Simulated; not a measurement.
# K2HgO2, PBE: a self-consistent calculation at fixed positions

Program: an electronic-structure code (development build), plane waves with its own PAW datasets. The cell matches entry 1537420 of the Crystallography Open Database, at 1.001 times its volume per atom.

## Input

Lengths are in Å, energies in eV and positions fractional. Keys for the starting density, mixing and convergence are left out.

```yaml
crystal:
  lattice:
    - [0.0, 3.928975, 0.0]
    - [3.928975, 0.0, 0.0]
    - [1.964487, 1.964487, -6.941722]
  atoms:
    - { symbol: K, position: [0.331, 0.331, 0.338] }
    - { symbol: K, position: [0.669, 0.669, 0.662] }
    - { symbol: Hg, position: [0.0, 0.0, 0.0] }
    - { symbol: O, position: [0.141, 0.141, 0.718] }
    - { symbol: O, position: [0.859, 0.859, 0.282] }
kpoints:
  mp_grid: { grid: [5, 5, 3], shift: [0.5, 0.5, 0.5] }
magnetization:
  spin_polarized: false
scf:
  occupations: { method: fermi_dirac }
  lower_state_search: "off"
hamiltonian:
  pseudopotentials: { kind: paw }
  xc: pbe
basis:
  ecutwfc: 420
```

## Result

- Free energy: -18024.3517 eV per cell, -3604.8703 eV per atom (its zero depends on the PAW datasets)
- Energy extrapolated to zero smearing: -18024.3517 eV per cell
- Valence electrons: 50
- k-points at the start of the run: 24
- Spin: not polarised

Electrons near each atom are the smooth valence density's integral over a sphere (radii in Å: K 1.40, Hg 1.40, O 0.95). The spheres may overlap, only waves up to 11 Å⁻¹ are summed, and the values aren't ionic charges.

| Atom | Electrons |
|---|---|
| K 1 | 7.88 |
| K 2 | 7.88 |
| Hg 3 | 18.91 |
| O 4 | 5.60 |
| O 5 | 5.60 |

Long-wave Fourier components of the smooth valence density, as its integral over the cell times exp(-iG·r), in electrons:

| h k l | d, Å | Re | Im |
|---|---|---|---|
| 0 0 1 | 6.942 | 7.45 | 0.00 |
| 0 1 0 | 3.780 | 15.2 | 0.00 |
| 1 0 0 | 3.780 | 15.2 | 0.00 |
| 0 1 1 | 3.780 | 15.2 | 0.00 |
| 1 0 1 | 3.780 | 15.2 | 0.00 |
| 0 0 2 | 3.471 | -0.59 | 0.00 |
| 0 1 2 | 2.995 | 14.5 | 0.00 |
| 0 1 -1 | 2.995 | 14.5 | 0.00 |
| 1 0 2 | 2.995 | 14.5 | 0.00 |
| 1 0 -1 | 2.995 | 14.5 | 0.00 |
| 1 1 1 | 2.778 | 29.5 | 0.00 |
| 1 -1 0 | 2.778 | 29.5 | 0.00 |
| 1 1 0 | 2.579 | 4.58 | 0.00 |
| 1 -1 1 | 2.579 | 4.58 | 0.00 |

This state isn't known to be the ground state.
